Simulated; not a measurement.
# Ti5Se8Tm, r2SCAN: a self-consistent calculation at fixed positions

Program: an electronic-structure code (development build), plane waves with its own PAW datasets. The cell is a known structure type with other elements put in, then strained and with its atoms displaced. It was generated, and needn't be a real material.

## Input

Lengths are in Å, energies in eV and positions fractional. Keys for the starting density, mixing and convergence are left out.

```yaml
crystal:
  lattice:
    - [-0.018105, 3.611775, 0.018889]
    - [9.382384, -1.853312, -0.004878]
    - [2.215685, -0.057782, -8.870685]
  atoms:
    - { symbol: Ti, position: [0.149996, 0.304681, 0.50624] }
    - { symbol: Ti, position: [0.836059, 0.694574, 0.493763] }
    - { symbol: Ti, position: [0.796287, 0.578271, 0.850243] }
    - { symbol: Ti, position: [0.205938, 0.413048, 0.154224] }
    - { symbol: Se, position: [0.669763, 0.315497, 0.000884] }
    - { symbol: Se, position: [0.346165, 0.680338, 0.99885] }
    - { symbol: Se, position: [0.925413, 0.85132, 0.682731] }
    - { symbol: Se, position: [0.074405, 0.148003, 0.324185] }
    - { symbol: Ti, position: [0.50372, 0.003259, 0.496419] }
    - { symbol: Se, position: [0.259999, 0.51874, 0.659304] }
    - { symbol: Se, position: [0.746827, 0.485501, 0.338278] }
    - { symbol: Se, position: [0.564709, 0.170919, 0.678306] }
    - { symbol: Se, position: [0.405882, 0.828475, 0.316546] }
    - { symbol: Tm, position: [0.007801, 0.998358, 0.994661] }
kpoints:
  mp_grid: { grid: [5, 2, 2], shift: [0.5, 0.5, 0.0] }
magnetization:
  spin_polarized: false
scf:
  occupations: { method: fermi_dirac }
  lower_state_search: standard
hamiltonian:
  pseudopotentials: { kind: paw }
  xc: r2scan
basis:
  ecutwfc: 500
```

## Result

- Free energy: -69288.0346 eV per cell, -4949.1453 eV per atom (its zero depends on the PAW datasets)
- Energy extrapolated to zero smearing: -69287.7203 eV per cell
- Valence electrons: 211
- k-points at the start of the run: 10
- Spin: not polarised

Electrons near each atom are the smooth valence density's integral over a sphere (radii in Å: Ti 1.40, Se 1.40, Tm 1.40). The spheres may overlap, only waves up to 11 Å⁻¹ are summed, and the values aren't ionic charges.

| Atom | Electrons |
|---|---|
| Ti 1 | 10.93 |
| Ti 2 | 10.90 |
| Ti 3 | 10.88 |
| Ti 4 | 10.88 |
| Se 5 | 15.16 |
| Se 6 | 15.14 |
| Se 7 | 15.19 |
| Se 8 | 15.27 |
| Ti 9 | 10.94 |
| Se 10 | 15.21 |
| Se 11 | 15.20 |
| Se 12 | 15.20 |
| Se 13 | 15.17 |
| Tm 14 | 20.68 |

Long-wave Fourier components of the smooth valence density, as its integral over the cell times exp(-iG·r), in electrons:

| h k l | d, Å | Re | Im |
|---|---|---|---|
| 0 1 0 | 9.095 | -4.38 | -0.24 |
| 0 0 1 | 8.871 | -10.6 | 0.28 |
| 0 1 1 | 7.293 | -11.9 | 1.32 |
| 0 1 -1 | 5.699 | 4.92 | 0.12 |
| 0 2 0 | 4.547 | 9.21 | -0.78 |
| 0 2 1 | 4.514 | 21.8 | 2.58 |
| 0 0 2 | 4.436 | 21.3 | 1.89 |
| 0 1 2 | 4.431 | 0.26 | 0.35 |
| 0 2 -1 | 3.700 | -6.44 | 0.86 |
| 0 1 -2 | 3.654 | 16.7 | -2.61 |
| 0 2 2 | 3.646 | 9.20 | 0.37 |
| 1 -1 0 | 3.547 | 8.89 | -1.71 |
| 1 0 0 | 3.538 | 9.19 | -1.58 |
| 1 -1 -1 | 3.361 | -8.90 | -2.04 |

This state isn't known to be the ground state.
